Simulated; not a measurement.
# O8Zn4Sr4, RPBE: a self-consistent calculation at fixed positions

Program: an electronic-structure code (development build), plane waves with its own PAW datasets. The cell is strained, with displaced atoms. It was generated, and needn't be a real material.

## Input

Lengths are in Å, energies in eV and positions fractional. Keys for the starting density, mixing and convergence are left out.

```yaml
crystal:
  lattice:
    - [3.416422, 0.024606, 0.017403]
    - [0.042895, 5.826957, 0.027484]
    - [0.059067, 0.053509, 11.286354]
  atoms:
    - { symbol: O, position: [0.306368, 0.251447, 0.453524] }
    - { symbol: O, position: [0.746924, 0.231083, 0.959238] }
    - { symbol: O, position: [0.761731, 0.729443, 0.531763] }
    - { symbol: O, position: [0.196579, 0.751425, 0.028736] }
    - { symbol: Zn, position: [0.266464, 0.801035, 0.63058] }
    - { symbol: Zn, position: [0.717769, 0.711443, 0.128408] }
    - { symbol: Zn, position: [0.747198, 0.177488, 0.365453] }
    - { symbol: Zn, position: [0.253329, 0.287678, 0.872467] }
    - { symbol: O, position: [0.26365, 0.027952, 0.750502] }
    - { symbol: O, position: [0.750384, 0.449372, 0.250134] }
    - { symbol: O, position: [0.74841, 0.94674, 0.248213] }
    - { symbol: O, position: [0.267795, 0.538367, 0.740698] }
    - { symbol: Sr, position: [0.280713, 0.200732, 0.133431] }
    - { symbol: Sr, position: [0.784099, 0.306646, 0.630966] }
    - { symbol: Sr, position: [0.751238, 0.80698, 0.877901] }
    - { symbol: Sr, position: [0.232793, 0.682589, 0.375519] }
kpoints:
  mp_grid: { grid: [5, 3, 2], shift: [0.0, 0.0, 0.0] }
magnetization:
  spin_polarized: false
scf:
  occupations: { method: gaussian, width: 0.0274 }
  lower_state_search: "off"
hamiltonian:
  pseudopotentials: { kind: paw }
  xc: rpbe
basis:
  ecutwfc: 420
```

## Result

- Free energy: -32067.0643 eV per cell, -2004.1915 eV per atom (its zero depends on the PAW datasets)
- Energy extrapolated to zero smearing: -32067.0643 eV per cell
- Valence electrons: 136
- k-points at the start of the run: 16
- Spin: not polarised

Electrons near each atom are the smooth valence density's integral over a sphere (radii in Å: O 0.95, Zn 1.40, Sr 1.40). The spheres may overlap, only waves up to 11 Å⁻¹ are summed, and the values aren't ionic charges.

| Atom | Electrons |
|---|---|
| O 1 | 5.66 |
| O 2 | 5.65 |
| O 3 | 5.65 |
| O 4 | 5.65 |
| Zn 5 | 11.76 |
| Zn 6 | 11.69 |
| Zn 7 | 11.95 |
| Zn 8 | 11.62 |
| O 9 | 5.70 |
| O 10 | 5.68 |
| O 11 | 5.72 |
| O 12 | 5.69 |
| Sr 13 | 8.13 |
| Sr 14 | 8.12 |
| Sr 15 | 8.17 |
| Sr 16 | 8.13 |

Long-wave Fourier components of the smooth valence density, as the integral over the cell of the density times exp(-iG·r), in electrons:

| h k l | d, Å | Re | Im |
|---|---|---|---|
| 0 0 1 | 11.286 | 0.26 | -0.53 |
| 0 1 0 | 5.826 | 2.13 | 0.68 |
| 0 0 2 | 5.643 | -6.35 | 1.00 |
| 0 1 1 | 5.197 | -0.01 | -0.80 |
| 0 1 -1 | 5.157 | 0.89 | 0.05 |
| 0 1 2 | 4.072 | 21.7 | 4.18 |
| 0 1 -2 | 4.035 | -23.0 | -0.17 |
| 0 0 3 | 3.762 | 2.28 | 1.00 |
| 1 0 0 | 3.416 | -3.17 | 0.50 |
| 1 0 1 | 3.279 | 26.1 | 1.76 |
| 1 0 -1 | 3.260 | -25.4 | -0.44 |
| 0 1 3 | 3.174 | 4.13 | 0.38 |
| 0 1 -3 | 3.147 | 1.86 | -0.09 |
| 1 1 0 | 2.966 | -1.32 | 3.15 |

This state isn't known to be the ground state.
